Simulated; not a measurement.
# Ho4Tl4, a composed functional: a self-consistent calculation at fixed positions

Program: an electronic-structure code (development build), plane waves with its own PAW datasets. The cell is a crystal's, with a point defect. It was generated, and needn't be a real material.

## Input

Lengths are in Å, energies in eV and positions fractional. Keys for the starting density, mixing and convergence are left out.

```yaml
crystal:
  lattice:
    - [3.615432, -0.043916, -3.79203]
    - [0.099629, 7.533623, 0.18746]
    - [3.776232, 0.143545, 3.952831]
  atoms:
    - { symbol: Ho, position: [0.005248, 0.001423, 0.969569] }
    - { symbol: Ho, position: [0.993362, 0.509057, 0.008432] }
    - { symbol: Tl, position: [0.504209, 0.075343, 0.5092] }
    - { symbol: Ho, position: [0.43962, 0.510637, 0.497926] }
    - { symbol: Tl, position: [0.986269, 0.330316, 0.493102] }
    - { symbol: Tl, position: [0.036759, 0.697898, 0.567956] }
    - { symbol: Ho, position: [0.530844, 0.283465, 0.985406] }
    - { symbol: Tl, position: [0.50227, 0.703282, 0.000694] }
kpoints:
  mp_grid: { grid: [4, 3, 4], shift: [0.0, 0.0, 0.0] }
magnetization:
  spin_polarized: false
scf:
  occupations: { method: fermi_dirac, width: 0.0437 }
  lower_state_search: "off"
hamiltonian:
  pseudopotentials: { kind: paw }
  xc:
    exchange: { pbe: { weight: 1.0, kappa: 0.847, mu: 0.2506 } }
    correlation: { pbe: { weight: 1.0, beta: 0.0881 } }
basis:
  ecutwfc: 420
```

## Result

- Free energy: -91320.4633 eV per cell, -11415.0579 eV per atom (its zero depends on the PAW datasets)
- Energy extrapolated to zero smearing: -91320.0745 eV per cell
- Valence electrons: 136
- k-points at the start of the run: 26
- Spin: not polarised

Electrons near each atom are the smooth valence density's integral over a sphere (radii in Å: Ho 1.40, Tl 1.40). The spheres may overlap, only waves up to 11 Å⁻¹ are summed, and the values aren't ionic charges.

| Atom | Electrons |
|---|---|
| Ho 1 | 18.89 |
| Ho 2 | 19.20 |
| Tl 3 | 11.31 |
| Ho 4 | 19.24 |
| Tl 5 | 11.54 |
| Tl 6 | 11.54 |
| Ho 7 | 19.10 |
| Tl 8 | 11.44 |

Long-wave Fourier components of the smooth valence density, as its integral over the cell times exp(-iG·r), in electrons:

| h k l | d, Å | Re | Im |
|---|---|---|---|
| 0 1 0 | 7.525 | -25.7 | -9.96 |
| 0 0 1 | 5.455 | 15.4 | 8.34 |
| 1 0 0 | 5.233 | 1.21 | -4.07 |
| 0 1 1 | 4.531 | 6.85 | 0.44 |
| 1 -1 0 | 4.327 | -0.65 | -6.59 |
| 0 1 -1 | 4.310 | 11.1 | -6.36 |
| 1 1 0 | 4.267 | 11.7 | 16.0 |
| 1 0 -1 | 3.866 | 13.4 | 6.42 |
| 0 2 0 | 3.763 | 18.7 | -7.27 |
| 1 0 1 | 3.692 | 14.4 | 13.3 |
| 1 -1 -1 | 3.508 | -0.24 | -14.0 |
| 1 1 -1 | 3.373 | 9.18 | -6.03 |
| 1 1 1 | 3.348 | -0.54 | 0.64 |
| 1 -1 1 | 3.282 | 8.60 | -10.8 |

This state isn't known to be the ground state.
